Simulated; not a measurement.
# Se4Ga2Ag2, r2SCAN: a self-consistent calculation at fixed positions

Program: an electronic-structure code (development build), plane waves with its own PAW datasets. The cell is a known structure type with other elements put in, at an estimated volume. It was generated, and needn't be a real material. It carries a charge of -1 e.

## Input

Lengths are in Å, energies in eV and positions fractional. Keys for the starting density, mixing and convergence are left out.

```yaml
crystal:
  lattice:
    - [4.233527, 4.224565, 0.0]
    - [4.233527, -4.224565, 0.0]
    - [4.075762, 0.0, -5.138651]
  atoms:
    - { symbol: Se, position: [0.998, 0.68, 0.773] }
    - { symbol: Se, position: [0.68, 0.998, 0.273] }
    - { symbol: Ga, position: [0.6173, 0.3747, 0.989] }
    - { symbol: Ga, position: [0.3747, 0.6173, 0.489] }
    - { symbol: Se, position: [0.511, 0.275, 0.713] }
    - { symbol: Se, position: [0.275, 0.511, 0.213] }
    - { symbol: Ag, position: [0.0947, 0.9053, 0.0] }
    - { symbol: Ag, position: [0.9053, 0.0947, 0.5] }
kpoints:
  mp_grid: { grid: [4, 4, 4], shift: [0.5, 0.5, 0.5] }
magnetization:
  spin_polarized: false
scf:
  occupations: { method: cold, width: 0.0549 }
  lower_state_search: "off"
hamiltonian:
  pseudopotentials: { kind: paw }
  xc: r2scan
total_charge: -1
basis:
  ecutwfc: 500
```

## Result

- Free energy: -44693.8419 eV per cell, -5586.7302 eV per atom (its zero depends on the PAW datasets)
- Energy extrapolated to zero smearing: -44693.8397 eV per cell
- Valence electrons: 129
- k-points at the start of the run: 20
- Spin: not polarised

Electrons near each atom are the smooth valence density's integral over a sphere (radii in Å: Se 1.40, Ga 1.40, Ag 1.40). The spheres may overlap, only waves up to 11 Å⁻¹ are summed, and the values aren't ionic charges.

| Atom | Electrons |
|---|---|
| Se 1 | 15.31 |
| Se 2 | 15.31 |
| Ga 3 | 12.39 |
| Ga 4 | 12.39 |
| Se 5 | 15.27 |
| Se 6 | 15.27 |
| Ag 7 | 18.16 |
| Ag 8 | 18.16 |

Long-wave Fourier components of the smooth valence density, as the integral over the cell of the density times exp(-iG·r), in electrons:

| h k l | d, Å | Re | Im |
|---|---|---|---|
| 0 1 0 | 5.218 | 2.91 | -0.43 |
| 1 0 0 | 5.218 | 2.91 | -0.43 |
| 0 1 1 | 5.120 | -2.05 | -0.07 |
| 1 0 1 | 5.120 | 2.05 | 0.07 |
| 1 -1 0 | 4.225 | 3.85 | 0.00 |
| 1 1 0 | 3.317 | 41.1 | 44.4 |
| 1 -1 1 | 3.263 | 44.3 | -41.4 |
| 1 -1 -1 | 3.263 | -44.3 | -41.4 |
| 1 1 2 | 3.218 | 54.1 | -41.2 |
| 0 1 -1 | 3.001 | -6.48 | 12.3 |
| 1 0 -1 | 3.001 | 6.48 | -12.3 |
| 0 2 1 | 2.990 | 4.00 | 0.80 |
| 2 0 1 | 2.990 | -4.00 | -0.80 |
| 0 1 2 | 2.945 | 5.91 | 4.60 |

This state isn't known to be the ground state.
